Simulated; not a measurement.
# F8V2, r2SCAN: a self-consistent calculation at fixed positions

Program: an electronic-structure code (development build), plane waves with its own PAW datasets. The cell matches entry 1539645 of the Crystallography Open Database, at 0.998 times its volume per atom.

## Input

Lengths are in Å, energies in eV and positions fractional. Keys for the starting density, mixing and convergence are left out.

```yaml
crystal:
  lattice:
    - [2.688361, 0.0, -4.609532]
    - [0.0, 5.166774, 0.0]
    - [2.689281, 0.0, 4.609532]
  atoms:
    - { symbol: F, position: [0.6614, 0.4142, 0.3519] }
    - { symbol: F, position: [0.8386, 0.9142, 0.6481] }
    - { symbol: F, position: [0.3386, 0.5858, 0.6481] }
    - { symbol: F, position: [0.1614, 0.0858, 0.3519] }
    - { symbol: V, position: [0.0, 0.0, 0.0] }
    - { symbol: V, position: [0.5, 0.5, 0.0] }
    - { symbol: F, position: [0.1693, 0.2976, 0.9255] }
    - { symbol: F, position: [0.3307, 0.7976, 0.0745] }
    - { symbol: F, position: [0.8307, 0.7024, 0.0745] }
    - { symbol: F, position: [0.6693, 0.2024, 0.9255] }
kpoints:
  mp_grid: { grid: [4, 4, 4], shift: [0.5, 0.0, 0.5] }
magnetization:
  spin_polarized: false
scf:
  occupations: { method: gaussian, width: 0.0206 }
  lower_state_search: "off"
hamiltonian:
  pseudopotentials: { kind: paw }
  xc: r2scan
basis:
  ecutwfc: 500
```

## Result

- Free energy: -12318.8261 eV per cell, -1231.8826 eV per atom (its zero depends on the PAW datasets)
- Energy extrapolated to zero smearing: -12318.8233 eV per cell
- Valence electrons: 82
- k-points at the start of the run: 24
- Spin: not polarised

Electrons near each atom are the smooth valence density's integral over a sphere (radii in Å: F 0.96, V 1.40). The spheres may overlap, only waves up to 11 Å⁻¹ are summed, and the values aren't ionic charges.

| Atom | Electrons |
|---|---|
| F 1 | 6.75 |
| F 2 | 6.75 |
| F 3 | 6.75 |
| F 4 | 6.75 |
| V 5 | 14.20 |
| V 6 | 14.20 |
| F 7 | 6.77 |
| F 8 | 6.77 |
| F 9 | 6.77 |
| F 10 | 6.77 |

Long-wave Fourier components of the smooth valence density, as its integral over the cell times exp(-iG·r), in electrons:

| h k l | d, Å | Re | Im |
|---|---|---|---|
| 0 0 1 | 4.645 | 27.7 | 0.00 |
| 0 1 1 | 3.454 | 0.46 | 0.00 |
| 0 1 -1 | 3.454 | -0.46 | 0.00 |
| 1 1 0 | 3.454 | 24.8 | 0.00 |
| 1 -1 0 | 3.454 | 24.8 | 0.00 |
| 1 1 -1 | 3.440 | 24.5 | 0.00 |
| 1 -1 -1 | 3.440 | 24.5 | 0.00 |
| 2 0 -1 | 2.668 | 17.4 | 0.00 |
| 0 2 0 | 2.583 | 7.36 | 0.00 |
| 1 1 1 | 2.385 | -7.08 | 0.00 |
| 1 -1 1 | 2.385 | -7.08 | 0.00 |
| 1 1 -2 | 2.371 | 0.25 | 0.00 |
| 1 -1 -2 | 2.371 | 0.25 | 0.00 |
| 2 1 -1 | 2.371 | -7.56 | 0.00 |

This state isn't known to be the ground state.
